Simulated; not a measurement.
# Mn2Se4Cs4, a composed functional: a self-consistent calculation at fixed positions

Program: an electronic-structure code (development build), plane waves with its own PAW datasets. The cell is a slab in vacuum. It was generated, and needn't be a real material.

## Input

Lengths are in Å, energies in eV and positions fractional. Keys for the starting density, mixing and convergence are left out.

```yaml
crystal:
  lattice:
    - [8.621181, 0.0, 0.0]
    - [-2.966149, -8.045324, 0.0]
    - [0.0, 0.0, 14.148134]
  atoms:
    - { symbol: Mn, position: [0.891318, 0.888199, 0.089993], spin: 4.5 }
    - { symbol: Mn, position: [0.674474, 0.665636, 0.262288], spin: -4.5 }
    - { symbol: Se, position: [0.012411, 0.201063, 0.064293] }
    - { symbol: Se, position: [0.560693, 0.36342, 0.28471] }
    - { symbol: Se, position: [0.981311, 0.78241, 0.235741] }
    - { symbol: Se, position: [0.582671, 0.778872, 0.113363] }
    - { symbol: Cs, position: [0.345591, 0.043508, 0.120228] }
    - { symbol: Cs, position: [0.226297, 0.521241, 0.228812] }
    - { symbol: Cs, position: [0.822885, 0.12182, 0.293508] }
    - { symbol: Cs, position: [0.73461, 0.443295, 0.054974] }
kpoints:
  mp_grid: { grid: [3, 3, 1], shift: [0.0, 0.5, 0.0] }
magnetization:
  spin_polarized: true
scf:
  occupations: { method: fermi_dirac }
hamiltonian:
  pseudopotentials: { kind: paw }
  xc: { exchange: r2scan, correlation: pbesol }
basis:
  ecutwfc: 500
```

## Result

- Free energy: -52546.0790 eV per cell, -5254.6079 eV per atom (its zero depends on the PAW datasets)
- Energy extrapolated to zero smearing: -52546.0790 eV per cell
- Valence electrons: 130
- k-points at the start of the run: 5
- Spin: collinear
- Total spin moment of the cell: about 0.0 μB

Electrons near each atom are the smooth valence density's integral over a sphere (radii in Å: Mn 1.40, Se 1.40, Cs 1.40). The spheres may overlap, only waves up to 11 Å⁻¹ are summed, and the values aren't ionic charges. The spin moments are the program's own, from other spheres that don't overlap.

| Atom | Electrons | Spin moment, μB |
|---|---|---|
| Mn 1 | 13.97 | 4.23 |
| Mn 2 | 13.99 | -4.20 |
| Se 3 | 15.03 | 0.01 |
| Se 4 | 15.07 | -0.01 |
| Se 5 | 15.15 | -0.01 |
| Se 6 | 15.13 | 0.01 |
| Cs 7 | 6.70 | 0.00 |
| Cs 8 | 6.70 | 0.00 |
| Cs 9 | 6.70 | 0.00 |
| Cs 10 | 6.70 | 0.00 |

Long-wave Fourier components of the smooth valence density, as its integral over the cell times exp(-iG·r), in electrons:

| h k l | d, Å | Re | Im |
|---|---|---|---|
| 0 0 1 | 14.148 | 48.7 | -95.3 |
| 1 0 0 | 8.089 | 6.90 | 35.7 |
| 0 1 0 | 8.045 | 2.21 | 15.9 |
| 0 0 2 | 7.074 | -30.7 | -42.3 |
| 1 -1 0 | 7.053 | 39.7 | -1.37 |
| 1 0 1 | 7.022 | 39.7 | 10.5 |
| 1 0 -1 | 7.022 | -12.4 | 8.65 |
| 0 1 1 | 6.994 | 32.6 | 10.0 |
| 0 1 -1 | 6.994 | -3.51 | 1.95 |
| 1 -1 1 | 6.312 | 7.39 | -15.8 |
| 1 -1 -1 | 6.312 | 24.0 | 43.3 |
| 1 0 2 | 5.325 | 16.8 | -19.8 |
| 1 0 -2 | 5.325 | 8.00 | 2.56 |
| 0 1 2 | 5.312 | 34.1 | -36.2 |

This state isn't known to be the ground state.
